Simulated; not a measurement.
# NiF2C2S2, r2SCAN +U: a self-consistent calculation at fixed positions

Program: an electronic-structure code (development build), plane waves with its own PAW datasets. The cell is a known structure type with other elements put in, then strained and with its atoms displaced. It was generated, and needn't be a real material.

## Input

Lengths are in Å, energies in eV and positions fractional. Keys for the starting density, mixing and convergence are left out.

```yaml
crystal:
  lattice:
    - [-0.015914, 3.581397, 0.019326]
    - [5.261516, -1.813801, -0.01388]
    - [1.858768, -0.039539, -5.856829]
  atoms:
    - { symbol: Ni, position: [0.013203, 0.993128, 0.992665], spin: 2.0 }
    - { symbol: F, position: [0.838444, 0.730172, 0.821278] }
    - { symbol: F, position: [0.139093, 0.265468, 0.163041] }
    - { symbol: C, position: [0.772174, 0.533734, 0.775497] }
    - { symbol: C, position: [0.237276, 0.493627, 0.211437] }
    - { symbol: S, position: [0.61911, 0.248599, 0.754544] }
    - { symbol: S, position: [0.382915, 0.7524, 0.260514] }
kpoints:
  mp_grid: { grid: [5, 4, 3], shift: [0.0, 0.5, 0.5] }
magnetization:
  spin_polarized: true
scf:
  occupations: { method: gaussian, width: 0.0701 }
hamiltonian:
  pseudopotentials: { kind: paw }
  xc: r2scan
  hubbard:
    projectors: all-electron-ortho-atomic
    sites: [{ species: Ni, l: d, u_eff: 1.67 }]
basis:
  ecutwfc: 500
```

## Result

- Free energy: -9767.0874 eV per cell, -1395.2982 eV per atom (its zero depends on the PAW datasets)
- Energy extrapolated to zero smearing: -9767.0860 eV per cell
- Valence electrons: 52
- k-points at the start of the run: 30
- Spin: collinear
- Total spin moment of the cell: about -2.0 μB

Electrons near each atom are the smooth valence density's integral over a sphere (radii in Å: Ni 1.38, F 0.96, C 1.06, S 1.32). The spheres may overlap, only waves up to 11 Å⁻¹ are summed, and the values aren't ionic charges. The spin moments are the program's own, from other spheres that don't overlap.

| Atom | Electrons | Spin moment, μB |
|---|---|---|
| Ni 1 | 17.64 | 0.94 |
| F 2 | 7.12 | -0.09 |
| F 3 | 6.89 | -0.07 |
| C 4 | 5.54 | -0.28 |
| C 5 | 4.76 | -0.39 |
| S 6 | 5.93 | -0.02 |
| S 7 | 6.05 | -0.03 |

Eigenvalues of the Hubbard occupation matrices (spin up; spin down):

- Ni 1 3d: 0.96 0.98 0.98 0.99 0.99; 0.29 0.69 0.98 0.98 0.98

Long-wave Fourier components of the smooth valence density, as its integral over the cell times exp(-iG·r), in electrons:

| h k l | d, Å | Re | Im |
|---|---|---|---|
| 0 0 1 | 5.855 | 23.7 | 1.08 |
| 0 1 0 | 5.006 | 8.40 | 1.13 |
| 0 1 1 | 4.546 | 10.9 | 0.33 |
| 1 -1 0 | 3.377 | 18.3 | -1.29 |
| 1 0 0 | 3.366 | 16.9 | -0.74 |
| 0 1 -1 | 3.338 | 16.9 | -0.59 |
| 1 -1 -1 | 3.079 | 2.63 | -2.59 |
| 1 0 1 | 3.042 | 1.28 | -0.97 |
| 0 1 2 | 2.946 | 9.13 | 0.97 |
| 0 0 2 | 2.928 | -1.12 | 0.76 |
| 1 0 -1 | 2.809 | 30.4 | -1.67 |
| 1 -1 1 | 2.793 | 29.9 | 0.23 |
| 0 2 1 | 2.605 | 11.4 | 1.30 |
| 0 2 0 | 2.503 | 2.91 | 0.19 |

This state isn't known to be the ground state.
